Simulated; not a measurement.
# O2Rb2Co2, r2SCAN: a self-consistent calculation at fixed positions

Program: an electronic-structure code (development build), plane waves with its own PAW datasets. The cell is a known structure type with other elements put in, at an estimated volume. It was generated, and needn't be a real material.

## Input

Lengths are in Å, energies in eV and positions fractional. Keys for the starting density, mixing and convergence are left out.

```yaml
crystal:
  lattice:
    - [-4.90082547, 0.0, 0.0]
    - [0.0, 0.0, 5.68422577]
    - [0.0, 4.93262452, 2.84211239]
  atoms:
    - { symbol: O, position: [0.75, 0.1337, 0.7342] }
    - { symbol: O, position: [0.25, 0.8679, 0.2658] }
    - { symbol: Rb, position: [0.75, 0.6725, 0.655] }
    - { symbol: Rb, position: [0.25, 0.3275, 0.345] }
    - { symbol: Co, position: [0.0, 0.0062, 0.0], spin: 3.0 }
    - { symbol: Co, position: [0.5, 0.0062, 0.0], spin: 3.0 }
kpoints:
  mp_grid: { grid: [4, 4, 4], shift: [0.0, 0.0, 0.5] }
magnetization:
  spin_polarized: true
scf:
  occupations: { method: fermi_dirac, width: 0.046 }
hamiltonian:
  pseudopotentials: { kind: paw }
  xc: r2scan
basis:
  ecutwfc: 500
```

## Result

- Free energy: -17957.0348 eV per cell, -2992.8391 eV per atom (its zero depends on the PAW datasets)
- Energy extrapolated to zero smearing: -17957.0341 eV per cell
- Valence electrons: 64
- k-points at the start of the run: 32 (the crystal's symmetry wasn't imposed)
- Spin: collinear
- Total spin moment of the cell: about 4.0 μB

Electrons near each atom are the smooth valence density's integral over a sphere (radii in Å: O 0.95, Rb 1.40, Co 1.39). The spheres may overlap, only waves up to 11 Å⁻¹ are summed, and the values aren't ionic charges. The spin moments are the program's own, from other spheres that don't overlap.

| Atom | Electrons | Spin moment, μB |
|---|---|---|
| O 1 | 5.73 | 0.17 |
| O 2 | 5.73 | 0.17 |
| Rb 3 | 7.49 | -0.01 |
| Rb 4 | 7.49 | -0.01 |
| Co 5 | 17.27 | 1.73 |
| Co 6 | 17.24 | 1.78 |

Long-wave Fourier components of the smooth valence density, as its integral over the cell times exp(-iG·r), in electrons:

| h k l | d, Å | Re | Im |
|---|---|---|---|
| 0 0 1 | 4.933 | 21.5 | 0.00 |
| 0 1 0 | 4.925 | 31.3 | -1.21 |
| 0 1 1 | 4.925 | 31.3 | -1.21 |
| 1 0 0 | 4.901 | 0.04 | 0.00 |
| 1 0 1 | 3.477 | -17.8 | 0.00 |
| 1 0 -1 | 3.477 | 17.9 | 0.00 |
| 1 1 0 | 3.474 | -1.47 | -0.03 |
| 1 -1 0 | 3.474 | 1.53 | -0.03 |
| 1 1 1 | 3.474 | 1.53 | 0.03 |
| 1 -1 -1 | 3.474 | -1.47 | 0.03 |
| 0 1 -1 | 2.846 | 25.1 | -0.92 |
| 0 1 2 | 2.846 | 25.1 | -0.92 |
| 0 2 1 | 2.842 | 40.5 | -1.97 |
| 0 0 2 | 2.466 | 12.6 | 0.00 |

This state isn't known to be the ground state.
